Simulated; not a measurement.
# K4Ag2As2, r2SCAN: a self-consistent calculation at fixed positions

Program: an electronic-structure code (development build), plane waves with its own PAW datasets. The cell is strained, with displaced atoms. It was generated, and needn't be a real material.

## Input

Lengths are in Å, energies in eV and positions fractional. Keys for the starting density, mixing and convergence are left out.

```yaml
crystal:
  lattice:
    - [5.085185, 4.022614, -0.001849]
    - [5.085045, -4.022437, 0.001381]
    - [0.000281, 0.002455, -6.108025]
  atoms:
    - { symbol: K, position: [0.699903, 0.949002, 0.748801] }
    - { symbol: K, position: [0.305715, 0.055637, 0.246306] }
    - { symbol: K, position: [0.989907, 0.684221, 0.239068] }
    - { symbol: K, position: [0.040718, 0.300202, 0.750502] }
    - { symbol: Ag, position: [0.500338, 0.520349, 0.01265] }
    - { symbol: Ag, position: [0.473603, 0.514922, 0.498906] }
    - { symbol: As, position: [0.206676, 0.772352, 0.731856] }
    - { symbol: As, position: [0.749949, 0.222113, 0.241479] }
kpoints:
  mp_grid: { grid: [3, 3, 3], shift: [0.0, 0.0, 0.5] }
magnetization:
  spin_polarized: false
scf:
  occupations: { method: fermi_dirac, width: 0.0258 }
  lower_state_search: "off"
hamiltonian:
  pseudopotentials: { kind: paw }
  xc: r2scan
basis:
  ecutwfc: 500
```

## Result

- Free energy: -31110.5606 eV per cell, -3888.8201 eV per atom (its zero depends on the PAW datasets)
- Energy extrapolated to zero smearing: -31110.5606 eV per cell
- Valence electrons: 104
- k-points at the start of the run: 14
- Spin: not polarised

Electrons near each atom are the smooth valence density's integral over a sphere (radii in Å: K 1.40, Ag 1.40, As 1.40). The spheres may overlap, only waves up to 11 Å⁻¹ are summed, and the values aren't ionic charges.

| Atom | Electrons |
|---|---|
| K 1 | 7.84 |
| K 2 | 7.84 |
| K 3 | 7.84 |
| K 4 | 7.83 |
| Ag 5 | 18.00 |
| Ag 6 | 18.03 |
| As 7 | 14.02 |
| As 8 | 13.97 |

Long-wave Fourier components of the smooth valence density, as the integral over the cell of the density times exp(-iG·r), in electrons:

| h k l | d, Å | Re | Im |
|---|---|---|---|
| 1 0 0 | 6.310 | -20.5 | -3.64 |
| 0 1 0 | 6.309 | -20.9 | 3.41 |
| 0 0 1 | 6.108 | -0.23 | -1.52 |
| 1 1 0 | 5.085 | 42.7 | 3.66 |
| 1 0 1 | 4.390 | 13.9 | 9.18 |
| 0 1 -1 | 4.390 | 16.3 | -2.76 |
| 0 1 1 | 4.387 | -16.5 | 0.36 |
| 1 0 -1 | 4.387 | -14.1 | -0.24 |
| 1 -1 0 | 4.022 | 3.94 | 3.37 |
| 1 1 1 | 3.908 | 0.22 | -4.26 |
| 1 1 -1 | 3.908 | -2.41 | -1.38 |
| 1 -1 1 | 3.361 | -14.6 | -0.49 |
| 1 -1 -1 | 3.358 | 16.0 | -2.94 |
| 2 0 0 | 3.155 | 7.79 | -2.81 |

This state isn't known to be the ground state.
